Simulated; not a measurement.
# Gd2Ru4, HSE06: a self-consistent calculation at fixed positions

Program: an electronic-structure code (development build), plane waves with its own PAW datasets. The cell is a known structure type with other elements put in, at an estimated volume. It was generated, and needn't be a real material.

## Input

Lengths are in Å, energies in eV and positions fractional. Keys for the starting density, mixing and convergence are left out.

```yaml
crystal:
  lattice:
    - [0.0, 3.757427, 3.757427]
    - [3.757427, 0.0, 3.757427]
    - [3.757427, 3.757427, 0.0]
  atoms:
    - { symbol: Gd, position: [0.0, 0.0, 0.0] }
    - { symbol: Gd, position: [0.25, 0.25, 0.25] }
    - { symbol: Ru, position: [0.625, 0.625, 0.625] }
    - { symbol: Ru, position: [0.125, 0.625, 0.625] }
    - { symbol: Ru, position: [0.625, 0.625, 0.125] }
    - { symbol: Ru, position: [0.625, 0.125, 0.625] }
kpoints:
  mp_grid: { grid: [3, 3, 3], shift: [0, 0, 0] }
magnetization:
  spin_polarized: false
scf:
  occupations: { method: gaussian, width: 0.1366 }
hamiltonian:
  pseudopotentials: { kind: paw }
  xc: hse06
basis:
  ecutwfc: 420
```

## Result

The hybrid ran on the mesh above. Its free energy and density were then corrected to a 4×4×4 mesh, by adding the change that a PBE run showed between the two meshes.

- Free energy: -42171.4527 eV per cell, -7028.5755 eV per atom (its zero depends on the PAW datasets)
- Valence electrons: 100
- Spin: not polarised

Electrons near each atom are the smooth valence density's integral over a sphere (radii in Å: Gd 1.40, Ru 1.40). The spheres may overlap, only waves up to 11 Å⁻¹ are summed, and the values aren't ionic charges.

| Atom | Electrons |
|---|---|
| Gd 1 | 15.96 |
| Gd 2 | 15.96 |
| Ru 3 | 15.28 |
| Ru 4 | 15.29 |
| Ru 5 | 15.28 |
| Ru 6 | 15.29 |

Long-wave Fourier components of the smooth valence density, as its integral over the cell times exp(-iG·r), in electrons:

| h k l | d, Å | Re | Im |
|---|---|---|---|
| 0 1 0 | 4.339 | -4.06 | 4.06 |
| 1 0 0 | 4.339 | -4.06 | 4.06 |
| 0 0 1 | 4.339 | -4.06 | 4.06 |
| 1 1 1 | 4.339 | -4.06 | -4.06 |
| 1 1 2 | 2.657 | 18.7 | -0.02 |
| 1 2 1 | 2.657 | 18.6 | -0.01 |
| 1 -1 0 | 2.657 | 18.6 | 0.00 |
| 2 1 1 | 2.657 | 18.6 | -0.01 |
| 0 1 -1 | 2.657 | 18.6 | 0.01 |
| 1 0 -1 | 2.657 | 18.6 | 0.01 |
| 0 2 1 | 2.266 | 17.8 | 17.8 |
| 1 1 -1 | 2.266 | 17.7 | -17.7 |
| 1 2 0 | 2.266 | 17.8 | 17.8 |
| 1 2 2 | 2.266 | 17.7 | -17.8 |

This state isn't known to be the ground state.
